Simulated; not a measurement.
# BaAlGeHPbPd3, r2SCAN +U: a self-consistent calculation at fixed positions

Program: an electronic-structure code (development build), plane waves with its own PAW datasets. The cell is a stack of two films. It was generated, and needn't be a real material.

## Input

Lengths are in Å, energies in eV and positions fractional. Keys for the starting density, mixing and convergence are left out.

```yaml
crystal:
  lattice:
    - [4.096703, -0.054801, 0.041347]
    - [-0.060513, 4.686586, -0.007643]
    - [0.084693, -0.014178, 8.26331]
  atoms:
    - { symbol: Ba, position: [0.914825, 0.172972, 0.410808] }
    - { symbol: Al, position: [0.475695, 0.725732, 0.270124] }
    - { symbol: Ge, position: [0.987809, 0.640478, 0.07377] }
    - { symbol: H, position: [0.421393, 0.055149, 0.244636] }
    - { symbol: Pb, position: [0.602494, 0.418212, 0.840843] }
    - { symbol: Pd, position: [0.596586, 0.917963, 0.652344] }
    - { symbol: Pd, position: [0.076215, 0.406395, 0.647553] }
    - { symbol: Pd, position: [0.082348, 0.907609, 0.828065] }
kpoints:
  mp_grid: { grid: [5, 4, 2], shift: [0.0, 0.5, 0.5] }
magnetization:
  spin_polarized: false
scf:
  occupations: { method: fermi_dirac }
  lower_state_search: "off"
hamiltonian:
  pseudopotentials: { kind: paw }
  xc: r2scan
  hubbard:
    projectors: all-electron-ortho-atomic
    sites: [{ species: Pd, l: d, u_eff: 0.67 }]
basis:
  ecutwfc: 500
```

## Result

- Free energy: -43699.6249 eV per cell, -5462.4531 eV per atom (its zero depends on the PAW datasets)
- Energy extrapolated to zero smearing: -43699.5686 eV per cell
- Valence electrons: 96
- k-points at the start of the run: 20
- Spin: not polarised

Electrons near each atom are the smooth valence density's integral over a sphere (radii in Å: Ba 1.40, Al 1.40, Ge 1.40, H 0.66, Pb 1.40, Pd 1.40). The spheres may overlap, only waves up to 11 Å⁻¹ are summed, and the values aren't ionic charges.

| Atom | Electrons |
|---|---|
| Ba 1 | 7.74 |
| Al 2 | 2.19 |
| Ge 3 | 12.98 |
| H 4 | 0.73 |
| Pb 5 | 12.19 |
| Pd 6 | 17.50 |
| Pd 7 | 17.70 |
| Pd 8 | 17.49 |

Eigenvalues of the Hubbard occupation matrices (for one spin):

- Pd 6 4d: 0.94 0.96 0.96 0.97 0.97
- Pd 7 4d: 0.93 0.96 0.97 0.97 0.97
- Pd 8 4d: 0.89 0.95 0.96 0.97 0.97

Long-wave Fourier components of the smooth valence density, as its integral over the cell times exp(-iG·r), in electrons:

| h k l | d, Å | Re | Im |
|---|---|---|---|
| 0 0 1 | 8.262 | -0.70 | 39.2 |
| 0 1 0 | 4.685 | -0.04 | 6.99 |
| 0 0 2 | 4.131 | -13.6 | -10.3 |
| 1 0 0 | 4.095 | 19.3 | 3.43 |
| 0 1 -1 | 4.081 | -7.42 | 8.08 |
| 0 1 1 | 4.071 | -7.42 | 18.6 |
| 1 0 1 | 3.699 | 8.13 | -2.71 |
| 1 0 -1 | 3.640 | 5.94 | -1.71 |
| 1 -1 0 | 3.124 | -8.84 | -0.81 |
| 0 1 -2 | 3.103 | -13.1 | -7.75 |
| 0 1 2 | 3.094 | -1.27 | 9.10 |
| 1 1 0 | 3.044 | -8.64 | 4.14 |
| 1 -1 1 | 2.939 | 1.77 | -28.8 |
| 1 0 2 | 2.938 | 6.11 | -0.88 |

This state isn't known to be the ground state.
